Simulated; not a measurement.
# S2RhYb2, PBE: a self-consistent calculation at fixed positions

Program: an electronic-structure code (development build), plane waves with its own PAW datasets. The cell is a known structure type with other elements put in, at an estimated volume. It was generated, and needn't be a real material.

## Input

Lengths are in Å, energies in eV and positions fractional. Keys for the starting density, mixing and convergence are left out.

```yaml
crystal:
  lattice:
    - [0.0, 0.0, 3.206445]
    - [4.3472, -3.228468, 1.603223]
    - [4.3472, 3.228468, -1.603223]
  atoms:
    - { symbol: S, position: [0.705, 0.795, 0.205] }
    - { symbol: S, position: [0.295, 0.205, 0.795] }
    - { symbol: Rh, position: [0.0, 0.0, 0.0] }
    - { symbol: Yb, position: [0.5, 0.685, 0.685] }
    - { symbol: Yb, position: [0.5, 0.315, 0.315] }
kpoints:
  mp_grid: { grid: [6, 4, 4], shift: [0.0, 0.5, 0.5] }
magnetization:
  spin_polarized: false
scf:
  occupations: { method: methfessel_paxton, width: 0.013 }
  lower_state_search: "off"
hamiltonian:
  pseudopotentials: { kind: paw }
  xc: pbe
basis:
  ecutwfc: 420
```

## Result

- Free energy: -35799.4993 eV per cell, -7159.8999 eV per atom (its zero depends on the PAW datasets)
- Energy extrapolated to zero smearing: -35799.4993 eV per cell
- Valence electrons: 77
- k-points at the start of the run: 32
- Spin: not polarised

Electrons near each atom are the smooth valence density's integral over a sphere (radii in Å: S 1.32, Rh 1.40, Yb 1.40). The spheres may overlap, only waves up to 11 Å⁻¹ are summed, and the values aren't ionic charges.

| Atom | Electrons |
|---|---|
| S 1 | 6.12 |
| S 2 | 6.12 |
| Rh 3 | 17.62 |
| Yb 4 | 22.15 |
| Yb 5 | 22.15 |

Long-wave Fourier components of the smooth valence density, as its integral over the cell times exp(-iG·r), in electrons:

| h k l | d, Å | Re | Im |
|---|---|---|---|
| 0 0 1 | 5.184 | 0.54 | 0.00 |
| 0 1 0 | 5.184 | 0.54 | 0.00 |
| 0 1 1 | 4.347 | -5.22 | 0.00 |
| 0 1 -1 | 3.228 | 40.8 | 0.00 |
| 1 0 -1 | 3.008 | 18.5 | 0.00 |
| 1 1 0 | 3.008 | 18.5 | 0.00 |
| 1 0 0 | 2.872 | -22.9 | 0.00 |
| 1 1 -1 | 2.872 | -22.9 | 0.00 |
| 0 1 2 | 2.644 | 39.2 | 0.00 |
| 0 2 1 | 2.644 | 39.2 | 0.00 |
| 0 0 2 | 2.592 | -14.6 | 0.00 |
| 0 2 0 | 2.592 | -14.6 | 0.00 |
| 1 0 -2 | 2.396 | 27.0 | 0.00 |
| 1 1 1 | 2.396 | 27.0 | 0.00 |

This state isn't known to be the ground state.
